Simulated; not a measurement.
# Eu2As2In8, a composed functional +U: a self-consistent calculation at fixed positions

Program: an electronic-structure code (development build), plane waves with its own PAW datasets. The cell is a known structure type with other elements put in, then strained and with its atoms displaced. It was generated, and needn't be a real material.

## Input

Lengths are in Å, energies in eV and positions fractional. Keys for the starting density, mixing and convergence are left out.

```yaml
crystal:
  lattice:
    - [4.584076, 0.01419, 0.148104]
    - [2.265792, -8.402238, 0.031065]
    - [-0.242539, -0.038062, -7.478601]
  atoms:
    - { symbol: Eu, position: [0.397885, 0.249401, 0.756669] }
    - { symbol: Eu, position: [0.680218, 0.729798, 0.213388] }
    - { symbol: As, position: [0.727005, 0.555246, 0.748563] }
    - { symbol: As, position: [0.266721, 0.461661, 0.302631] }
    - { symbol: In, position: [0.170642, 0.641493, 0.950074] }
    - { symbol: In, position: [0.796815, 0.380689, 0.441039] }
    - { symbol: In, position: [0.77562, 0.369176, 0.041151] }
    - { symbol: In, position: [0.167674, 0.645804, 0.558181] }
    - { symbol: In, position: [0.535082, 0.882916, 0.755771] }
    - { symbol: In, position: [0.383381, 0.143084, 0.257723] }
    - { symbol: In, position: [0.014537, 0.002776, 0.985373] }
    - { symbol: In, position: [0.971517, 0.016341, 0.52845] }
kpoints:
  mp_grid: { grid: [4, 2, 3], shift: [0.0, 0.0, 0.0] }
magnetization:
  spin_polarized: false
scf:
  occupations: { method: fermi_dirac, width: 0.0715 }
hamiltonian:
  pseudopotentials: { kind: paw }
  xc: { exchange: { rpbe: 0.56, b88: 0.44 }, correlation: lda }
  hubbard:
    projectors: all-electron-ortho-atomic
    sites: [{ species: Eu, l: f, u_eff: 2.53 }]
basis:
  ecutwfc: 420
```

## Result

- Free energy: -72835.2006 eV per cell, -6069.6001 eV per atom (its zero depends on the PAW datasets)
- Energy extrapolated to zero smearing: -72835.0906 eV per cell
- Valence electrons: 168
- k-points at the start of the run: 14
- Spin: not polarised

Electrons near each atom are the smooth valence density's integral over a sphere (radii in Å: Eu 1.40, As 1.40, In 1.40). The spheres may overlap, only waves up to 11 Å⁻¹ are summed, and the values aren't ionic charges.

| Atom | Electrons |
|---|---|
| Eu 1 | 14.81 |
| Eu 2 | 14.83 |
| As 3 | 14.24 |
| As 4 | 14.37 |
| In 5 | 11.64 |
| In 6 | 11.71 |
| In 7 | 11.63 |
| In 8 | 11.70 |
| In 9 | 11.58 |
| In 10 | 11.50 |
| In 11 | 11.52 |
| In 12 | 11.50 |

Eigenvalues of the Hubbard occupation matrices (for one spin):

- Eu 1 4f: 0.01 0.01 0.01 0.34 0.99 0.99 1.00
- Eu 2 4f: 0.01 0.01 0.01 0.35 0.99 0.99 1.00

Long-wave Fourier components of the smooth valence density, as its integral over the cell times exp(-iG·r), in electrons:

| h k l | d, Å | Re | Im |
|---|---|---|---|
| 0 1 0 | 8.409 | -20.4 | 0.39 |
| 0 0 1 | 7.467 | 0.09 | 4.87 |
| 0 1 1 | 5.611 | -2.07 | 10.4 |
| 0 1 -1 | 5.556 | 9.88 | -1.72 |
| 1 0 0 | 4.423 | -1.80 | 2.21 |
| 1 1 0 | 4.410 | -2.96 | 1.53 |
| 0 2 0 | 4.205 | 9.23 | -6.96 |
| 1 0 -1 | 3.919 | 0.65 | 7.28 |
| 1 1 -1 | 3.900 | -2.55 | -10.5 |
| 0 0 2 | 3.733 | -14.3 | 3.53 |
| 1 1 1 | 3.701 | 2.54 | -1.04 |
| 1 0 1 | 3.701 | -4.90 | 0.91 |
| 0 2 1 | 3.679 | -3.11 | 2.27 |
| 0 2 -1 | 3.648 | -10.3 | -2.35 |

This state isn't known to be the ground state.
